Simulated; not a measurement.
# Mn2Cl6Cs2, PBE +U: a self-consistent calculation at fixed positions

Program: an electronic-structure code (development build), plane waves with its own PAW datasets. The cell is a known structure type with other elements put in, then strained and with its atoms displaced. It was generated, and needn't be a real material.

## Input

Lengths are in Å, energies in eV and positions fractional. Keys for the starting density, mixing and convergence are left out.

```yaml
crystal:
  lattice:
    - [3.445957, 6.631359, 0.023735]
    - [-3.679094, 6.765961, -0.030518]
    - [0.046426, -0.003351, 6.664138]
  atoms:
    - { symbol: Mn, position: [0.998293, 0.991724, 0.007806] }
    - { symbol: Mn, position: [0.01459, 0.988469, 0.503496] }
    - { symbol: Cl, position: [0.155548, 0.147473, 0.249262] }
    - { symbol: Cl, position: [0.849958, 0.310794, 0.752168] }
    - { symbol: Cl, position: [0.6895, 0.14989, 0.251728] }
    - { symbol: Cl, position: [0.836411, 0.851269, 0.747778] }
    - { symbol: Cl, position: [0.168018, 0.675568, 0.267269] }
    - { symbol: Cl, position: [0.304049, 0.833868, 0.761237] }
    - { symbol: Cs, position: [0.328068, 0.330648, 0.745702] }
    - { symbol: Cs, position: [0.66176, 0.667333, 0.251245] }
kpoints:
  mp_grid: { grid: [3, 3, 3], shift: [0.0, 0.0, 0.5] }
magnetization:
  spin_polarized: true
  magnetic_field: -15.51
scf:
  occupations: { method: fermi_dirac, width: 0.0206 }
hamiltonian:
  pseudopotentials: { kind: paw }
  xc: pbe
  hubbard:
    projectors: all-electron-ortho-atomic
    sites: [{ species: Mn, l: d, u_eff: 5.33 }]
basis:
  ecutwfc: 420
```

## Result

- Free energy: -25629.6277 eV per cell, -2562.9628 eV per atom (its zero depends on the PAW datasets)
- Energy extrapolated to zero smearing: -25629.6277 eV per cell
- Valence electrons: 90
- k-points at the start of the run: 14
- Spin: collinear
- Total spin moment of the cell: about 0.0 μB

Electrons near each atom are the smooth valence density's integral over a sphere (radii in Å: Mn 1.40, Cl 1.28, Cs 1.40). The spheres may overlap, only waves up to 11 Å⁻¹ are summed, and the values aren't ionic charges. The spin moments are the program's own, from other spheres that don't overlap.

| Atom | Electrons | Spin moment, μB |
|---|---|---|
| Mn 1 | 13.73 | 4.49 |
| Mn 2 | 13.74 | -4.50 |
| Cl 3 | 6.23 | 0.00 |
| Cl 4 | 6.22 | 0.00 |
| Cl 5 | 6.24 | 0.00 |
| Cl 6 | 6.22 | 0.00 |
| Cl 7 | 6.23 | 0.00 |
| Cl 8 | 6.26 | 0.00 |
| Cs 9 | 6.68 | 0.00 |
| Cs 10 | 6.68 | 0.00 |

Long-wave Fourier components of the smooth valence density, as its integral over the cell times exp(-iG·r), in electrons:

| h k l | d, Å | Re | Im |
|---|---|---|---|
| 1 1 0 | 6.695 | 29.6 | 0.62 |
| 0 0 1 | 6.664 | -0.53 | -0.33 |
| 0 1 0 | 6.384 | 29.0 | 1.75 |
| 1 0 0 | 6.195 | 28.8 | -1.54 |
| 1 1 -1 | 4.724 | 1.81 | 0.43 |
| 1 1 1 | 4.722 | -1.78 | -0.56 |
| 0 1 -1 | 4.641 | -1.19 | -0.08 |
| 0 1 1 | 4.579 | 2.07 | -0.84 |
| 1 0 1 | 4.565 | 1.10 | 1.90 |
| 1 0 -1 | 4.509 | -1.56 | 0.94 |
| 1 2 0 | 3.845 | 22.8 | 2.91 |
| 2 1 0 | 3.722 | 22.6 | -1.76 |
| 1 -1 0 | 3.561 | 21.8 | -0.79 |
| 2 2 0 | 3.348 | 6.30 | 0.05 |

This state isn't known to be the ground state.
